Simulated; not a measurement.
# SnTbAu, PBE: a self-consistent calculation at fixed positions

Program: an electronic-structure code (development build), plane waves with its own PAW datasets. The cell is a slab in vacuum. It was generated, and needn't be a real material.

## Input

Lengths are in Å, energies in eV and positions fractional. Keys for the starting density, mixing and convergence are left out.

```yaml
crystal:
  lattice:
    - [4.72643, 0.0, 0.0]
    - [-2.342803, -4.077787, 0.0]
    - [0.0, 0.0, 15.12406]
  atoms:
    - { symbol: Sn, position: [0.913026, 0.074705, 0.062319] }
    - { symbol: Tb, position: [0.252578, 0.737847, 0.188105] }
    - { symbol: Au, position: [0.568709, 0.400429, 0.124973] }
kpoints:
  mp_grid: { grid: [5, 5, 1], shift: [0.5, 0.0, 0.0] }
magnetization:
  spin_polarized: false
scf:
  occupations: { method: fermi_dirac }
  lower_state_search: "off"
hamiltonian:
  pseudopotentials: { kind: paw }
  xc: pbe
basis:
  ecutwfc: 420
```

## Result

- Free energy: -29112.5441 eV per cell, -9704.1814 eV per atom (its zero depends on the PAW datasets)
- Energy extrapolated to zero smearing: -29112.0942 eV per cell
- Valence electrons: 52
- k-points at the start of the run: 13
- Spin: not polarised

Electrons near each atom are the smooth valence density's integral over a sphere (radii in Å: Sn 1.40, Tb 1.40, Au 1.40). The spheres may overlap, only waves up to 11 Å⁻¹ are summed, and the values aren't ionic charges.

| Atom | Electrons |
|---|---|
| Sn 1 | 12.17 |
| Tb 2 | 16.89 |
| Au 3 | 17.93 |

Long-wave Fourier components of the smooth valence density, as its integral over the cell times exp(-iG·r), in electrons:

| h k l | d, Å | Re | Im |
|---|---|---|---|
| 0 0 1 | 15.124 | 32.9 | -35.5 |
| 0 0 2 | 7.562 | -3.26 | -38.7 |
| 0 0 3 | 5.041 | -21.3 | -15.5 |
| 1 0 0 | 4.098 | -4.79 | -2.67 |
| 1 -1 0 | 4.080 | -1.47 | -2.76 |
| 0 1 0 | 4.078 | -3.82 | 0.87 |
| 1 0 1 | 3.956 | -7.95 | 9.81 |
| 1 0 -1 | 3.956 | 5.12 | -2.44 |
| 1 -1 1 | 3.940 | 0.13 | 5.20 |
| 1 -1 -1 | 3.940 | 8.86 | -6.19 |
| 0 1 1 | 3.937 | 4.65 | 0.99 |
| 0 1 -1 | 3.937 | -5.44 | -10.5 |
| 0 0 4 | 3.781 | -13.7 | 4.18 |
| 1 0 2 | 3.603 | 5.59 | 19.4 |

This state isn't known to be the ground state.
